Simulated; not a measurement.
# Yb4Ge4Ir4, PBE: a self-consistent calculation at fixed positions

Program: an electronic-structure code (development build), plane waves with its own PAW datasets. The cell matches entry 1535250 of the Crystallography Open Database, at 1.015 times its volume per atom.

## Input

Lengths are in Å, energies in eV and positions fractional. Keys for the starting density, mixing and convergence are left out.

```yaml
crystal:
  lattice:
    - [6.744424, 0.0, 0.0]
    - [0.0, 4.236559, 0.0]
    - [0.0, 0.0, 7.609424]
  atoms:
    - { symbol: Yb, position: [0.99007, 0.25, 0.68997] }
    - { symbol: Yb, position: [0.50993, 0.75, 0.18997] }
    - { symbol: Yb, position: [0.49007, 0.25, 0.81003] }
    - { symbol: Yb, position: [0.00993, 0.75, 0.31003] }
    - { symbol: Ge, position: [0.2106, 0.25, 0.1148] }
    - { symbol: Ge, position: [0.2894, 0.75, 0.6148] }
    - { symbol: Ge, position: [0.7106, 0.25, 0.3852] }
    - { symbol: Ge, position: [0.7894, 0.75, 0.8852] }
    - { symbol: Ir, position: [0.33885, 0.25, 0.43805] }
    - { symbol: Ir, position: [0.16115, 0.75, 0.93805] }
    - { symbol: Ir, position: [0.83885, 0.25, 0.06195] }
    - { symbol: Ir, position: [0.66115, 0.75, 0.56195] }
kpoints:
  mp_grid: { grid: [3, 4, 3], shift: [0.5, 0.5, 0.5] }
magnetization:
  spin_polarized: false
scf:
  occupations: { method: fermi_dirac }
  lower_state_search: "off"
hamiltonian:
  pseudopotentials: { kind: paw }
  xc: pbe
basis:
  ecutwfc: 420
```

## Result

- Free energy: -120110.2630 eV per cell, -10009.1886 eV per atom (its zero depends on the PAW datasets)
- Energy extrapolated to zero smearing: -120109.9395 eV per cell
- Valence electrons: 220
- k-points at the start of the run: 8
- Spin: not polarised

Electrons near each atom are the smooth valence density's integral over a sphere (radii in Å: Yb 1.40, Ge 1.40, Ir 1.40). The spheres may overlap, only waves up to 11 Å⁻¹ are summed, and the values aren't ionic charges.

| Atom | Electrons |
|---|---|
| Yb 1 | 22.12 |
| Yb 2 | 22.12 |
| Yb 3 | 22.12 |
| Yb 4 | 22.12 |
| Ge 5 | 13.30 |
| Ge 6 | 13.30 |
| Ge 7 | 13.30 |
| Ge 8 | 13.30 |
| Ir 9 | 16.12 |
| Ir 10 | 16.12 |
| Ir 11 | 16.12 |
| Ir 12 | 16.12 |

Long-wave Fourier components of the smooth valence density, as its integral over the cell times exp(-iG·r), in electrons:

| h k l | d, Å | Re | Im |
|---|---|---|---|
| 1 0 1 | 5.047 | 6.03 | 0.00 |
| 1 0 -1 | 5.047 | 6.03 | 0.00 |
| 0 0 2 | 3.805 | -14.1 | 0.00 |
| 0 1 1 | 3.701 | 21.7 | 0.00 |
| 0 1 -1 | 3.701 | -21.7 | 0.00 |
| 2 0 0 | 3.372 | 13.7 | 0.00 |
| 1 0 2 | 3.314 | -10.2 | 0.00 |
| 1 0 -2 | 3.314 | 10.2 | 0.00 |
| 1 1 1 | 3.245 | 2.78 | 0.00 |
| 1 1 -1 | 3.245 | 2.78 | 0.00 |
| 1 -1 1 | 3.245 | -2.78 | 0.00 |
| 1 -1 -1 | 3.245 | -2.78 | 0.00 |
| 2 0 1 | 3.083 | -6.14 | 0.00 |
| 2 0 -1 | 3.083 | 6.14 | 0.00 |

This state isn't known to be the ground state.
